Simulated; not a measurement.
# NaIO3Sr3Tl3, a composed functional: a self-consistent calculation at fixed positions

Program: an electronic-structure code (development build), plane waves with its own PAW datasets. The cell is a stack of two films. It was generated, and needn't be a real material.

## Input

Lengths are in Å, energies in eV and positions fractional. Keys for the starting density, mixing and convergence are left out.

```yaml
crystal:
  lattice:
    - [4.231694, -0.010563, 0.104817]
    - [-0.010878, 4.191785, 0.05852]
    - [0.432891, 0.234698, 17.397469]
  atoms:
    - { symbol: Na, position: [0.468043, 0.562093, 0.19729] }
    - { symbol: I, position: [0.90853, 0.046183, 0.069923] }
    - { symbol: O, position: [0.975012, 0.472542, 0.199339] }
    - { symbol: O, position: [0.475889, 0.044549, 0.194084] }
    - { symbol: O, position: [0.474173, 0.616217, 0.082394] }
    - { symbol: Sr, position: [0.366525, 0.916462, 0.364733] }
    - { symbol: Sr, position: [0.466408, 0.910216, 0.595974] }
    - { symbol: Sr, position: [0.403993, 0.890975, 0.812113] }
    - { symbol: Tl, position: [0.895949, 0.381936, 0.480545] }
    - { symbol: Tl, position: [0.981794, 0.415705, 0.705943] }
    - { symbol: Tl, position: [0.916397, 0.475312, 0.941027] }
kpoints:
  mp_grid: { grid: [4, 4, 1], shift: [0.5, 0.5, 0.5] }
magnetization:
  spin_polarized: false
scf:
  occupations: { method: fermi_dirac }
  lower_state_search: "off"
hamiltonian:
  pseudopotentials: { kind: paw }
  xc: { exchange: { pbe: 0.3, slater: 0.7 }, correlation: pbe }
basis:
  ecutwfc: 420
```

## Result

- Free energy: -54315.3185 eV per cell, -4937.7562 eV per atom (its zero depends on the PAW datasets)
- Energy extrapolated to zero smearing: -54315.1210 eV per cell
- Valence electrons: 113
- k-points at the start of the run: 8
- Spin: not polarised

Electrons near each atom are the smooth valence density's integral over a sphere (radii in Å: Na 1.40, I 1.40, O 0.95, Sr 1.40, Tl 1.40). The spheres may overlap, only waves up to 11 Å⁻¹ are summed, and the values aren't ionic charges.

| Atom | Electrons |
|---|---|
| Na 1 | 9.11 |
| I 2 | 14.73 |
| O 3 | 5.25 |
| O 4 | 5.30 |
| O 5 | 5.26 |
| Sr 6 | 7.93 |
| Sr 7 | 8.00 |
| Sr 8 | 7.99 |
| Tl 9 | 11.28 |
| Tl 10 | 11.29 |
| Tl 11 | 11.22 |

Long-wave Fourier components of the smooth valence density, as its integral over the cell times exp(-iG·r), in electrons:

| h k l | d, Å | Re | Im |
|---|---|---|---|
| 0 0 1 | 17.376 | 12.2 | -7.31 |
| 0 0 2 | 8.688 | 3.04 | -18.6 |
| 0 0 3 | 5.792 | -9.02 | -10.4 |
| 0 0 4 | 4.344 | 1.99 | 10.3 |
| 1 0 0 | 4.228 | 7.01 | 6.22 |
| 0 1 0 | 4.191 | -7.12 | -1.44 |
| 1 0 1 | 4.156 | 5.58 | 16.7 |
| 0 1 1 | 4.100 | 1.40 | -0.31 |
| 1 0 -1 | 4.062 | 6.17 | -4.48 |
| 0 1 -1 | 4.048 | -1.87 | 5.70 |
| 1 0 2 | 3.878 | 21.3 | 16.4 |
| 0 1 2 | 3.816 | 0.84 | -7.05 |
| 0 1 -2 | 3.734 | 4.83 | -4.22 |
| 1 0 -2 | 3.729 | 10.7 | 12.8 |

This state isn't known to be the ground state.
